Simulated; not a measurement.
# B3NaK4N6, r2SCAN: a self-consistent calculation at fixed positions

Program: an electronic-structure code (development build), plane waves with its own PAW datasets. The cell is a known structure type with other elements put in, then strained and with its atoms displaced. It was generated, and needn't be a real material.

## Input

Lengths are in Å, energies in eV and positions fractional. Keys for the starting density, mixing and convergence are left out.

```yaml
crystal:
  lattice:
    - [-4.050596, 3.880244, 4.007529]
    - [4.05311, -3.845985, 3.975784]
    - [4.037839, 3.833228, -3.973269]
  atoms:
    - { symbol: B, position: [0.005873, 0.491963, 0.511222] }
    - { symbol: B, position: [0.511781, 0.005941, 0.514822] }
    - { symbol: B, position: [0.492877, 0.495029, 0.994678] }
    - { symbol: Na, position: [0.016471, 0.001463, 0.009622] }
    - { symbol: K, position: [0.501023, 0.495263, 0.503584] }
    - { symbol: K, position: [0.495737, 0.997578, 0.98655] }
    - { symbol: K, position: [0.005969, 0.999734, 0.495017] }
    - { symbol: K, position: [0.011538, 0.503572, 0.009261] }
    - { symbol: "N", position: [0.001433, 0.321343, 0.329712] }
    - { symbol: "N", position: [0.325571, 0.98645, 0.32495] }
    - { symbol: "N", position: [0.979658, 0.662534, 0.676083] }
    - { symbol: "N", position: [0.668108, 0.010514, 0.666616] }
    - { symbol: "N", position: [0.328645, 0.334681, 0.998622] }
    - { symbol: "N", position: [0.651677, 0.644143, 0.978226] }
kpoints:
  mp_grid: { grid: [3, 3, 3], shift: [0.5, 0.5, 0.0] }
magnetization:
  spin_polarized: false
scf:
  occupations: { method: fermi_dirac }
  lower_state_search: "off"
hamiltonian:
  pseudopotentials: { kind: paw }
  xc: r2scan
basis:
  ecutwfc: 500
```

## Result

- Free energy: -10438.2752 eV per cell, -745.5911 eV per atom (its zero depends on the PAW datasets)
- Energy extrapolated to zero smearing: -10437.9727 eV per cell
- Valence electrons: 84
- k-points at the start of the run: 14
- Spin: not polarised

Electrons near each atom are the smooth valence density's integral over a sphere (radii in Å: B 1.15, Na 1.40, K 1.40, N 1.02). The spheres may overlap, only waves up to 11 Å⁻¹ are summed, and the values aren't ionic charges.

| Atom | Electrons |
|---|---|
| B 1 | 3.72 |
| B 2 | 4.93 |
| B 3 | 4.64 |
| Na 4 | 8.26 |
| K 5 | 7.87 |
| K 6 | 7.85 |
| K 7 | 7.86 |
| K 8 | 7.87 |
| N 9 | 4.84 |
| N 10 | 4.86 |
| N 11 | 4.76 |
| N 12 | 5.17 |
| N 13 | 4.96 |
| N 14 | 4.97 |

Long-wave Fourier components of the smooth valence density, as its integral over the cell times exp(-iG·r), in electrons:

| h k l | d, Å | Re | Im |
|---|---|---|---|
| 0 1 0 | 5.684 | 5.40 | -0.78 |
| 1 0 -1 | 5.681 | 7.07 | 0.24 |
| 1 -1 0 | 5.592 | 6.16 | -0.79 |
| 0 0 1 | 5.574 | 6.28 | 0.76 |
| 1 0 0 | 5.571 | 5.67 | -1.57 |
| 0 1 -1 | 5.523 | 5.21 | 1.11 |
| 1 -1 -1 | 4.045 | -0.69 | -0.23 |
| 1 1 -1 | 3.991 | 0.46 | 1.29 |
| 1 -1 1 | 3.857 | 0.31 | -0.78 |
| 2 -1 -1 | 3.276 | -6.82 | -0.79 |
| 0 1 1 | 3.271 | -6.34 | -0.35 |
| 1 -2 0 | 3.268 | -8.04 | -0.19 |
| 1 0 -2 | 3.259 | -5.81 | 0.23 |
| 2 0 -1 | 3.258 | -4.31 | -1.46 |

This state isn't known to be the ground state.
